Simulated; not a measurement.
# S4Br4Hg6, PBE: a self-consistent calculation at fixed positions

Program: an electronic-structure code (development build), plane waves with its own PAW datasets. The cell is a known structure type with other elements put in, at an estimated volume. It was generated, and needn't be a real material.

## Input

Lengths are in Å, energies in eV and positions fractional. Keys for the starting density, mixing and convergence are left out.

```yaml
crystal:
  lattice:
    - [-4.510828, 4.510828, 4.510828]
    - [4.510828, -4.510828, 4.510828]
    - [4.510828, 4.510828, -4.510828]
  atoms:
    - { symbol: S, position: [0.548, 0.548, 0.548] }
    - { symbol: S, position: [0.5, 0.0, 0.952] }
    - { symbol: S, position: [0.952, 0.5, 0.0] }
    - { symbol: S, position: [0.0, 0.952, 0.5] }
    - { symbol: Br, position: [0.028, 0.028, 0.028] }
    - { symbol: Br, position: [0.5, 0.0, 0.472] }
    - { symbol: Br, position: [0.472, 0.5, 0.0] }
    - { symbol: Br, position: [0.0, 0.472, 0.5] }
    - { symbol: Hg, position: [0.25, 0.555, 0.305] }
    - { symbol: Hg, position: [0.75, 0.945, 0.195] }
    - { symbol: Hg, position: [0.305, 0.25, 0.555] }
    - { symbol: Hg, position: [0.195, 0.75, 0.945] }
    - { symbol: Hg, position: [0.555, 0.305, 0.25] }
    - { symbol: Hg, position: [0.945, 0.195, 0.75] }
kpoints:
  mp_grid: { grid: [3, 3, 3], shift: [0.5, 0.5, 0.5] }
magnetization:
  spin_polarized: false
scf:
  occupations: { method: fermi_dirac }
  lower_state_search: "off"
hamiltonian:
  pseudopotentials: { kind: paw }
  xc: pbe
basis:
  ecutwfc: 420
```

## Result

- Free energy: -97625.5072 eV per cell, -6973.2505 eV per atom (its zero depends on the PAW datasets)
- Energy extrapolated to zero smearing: -97625.5072 eV per cell
- Valence electrons: 172
- k-points at the start of the run: 4
- Spin: not polarised

Electrons near each atom are the smooth valence density's integral over a sphere (radii in Å: S 1.32, Br 1.40, Hg 1.40). The spheres may overlap, only waves up to 11 Å⁻¹ are summed, and the values aren't ionic charges.

| Atom | Electrons |
|---|---|
| S 1 | 5.24 |
| S 2 | 5.24 |
| S 3 | 5.24 |
| S 4 | 5.24 |
| Br 5 | 6.07 |
| Br 6 | 6.07 |
| Br 7 | 6.07 |
| Br 8 | 6.07 |
| Hg 9 | 18.53 |
| Hg 10 | 18.53 |
| Hg 11 | 18.53 |
| Hg 12 | 18.53 |
| Hg 13 | 18.53 |
| Hg 14 | 18.53 |

Long-wave Fourier components of the smooth valence density, as the integral over the cell of the density times exp(-iG·r), in electrons:

| h k l | d, Å | Re | Im |
|---|---|---|---|
| 0 0 1 | 6.379 | 0.00 | -20.4 |
| 0 1 0 | 6.379 | 0.00 | -20.4 |
| 0 1 -1 | 6.379 | 0.00 | 20.4 |
| 1 0 0 | 6.379 | 0.00 | -20.4 |
| 1 0 -1 | 6.379 | 0.00 | -20.4 |
| 1 -1 0 | 6.379 | 0.00 | 20.4 |
| 1 1 -1 | 4.511 | -21.6 | 0.00 |
| 1 -1 1 | 4.511 | -21.6 | 0.00 |
| 1 -1 -1 | 4.511 | -21.6 | 0.00 |
| 0 1 1 | 3.683 | 17.4 | 33.5 |
| 0 1 -2 | 3.683 | 17.4 | 33.5 |
| 0 2 -1 | 3.683 | -17.4 | 33.5 |
| 1 0 1 | 3.683 | 17.4 | 33.5 |
| 1 0 -2 | 3.683 | -17.4 | -33.5 |

This state isn't known to be the ground state.
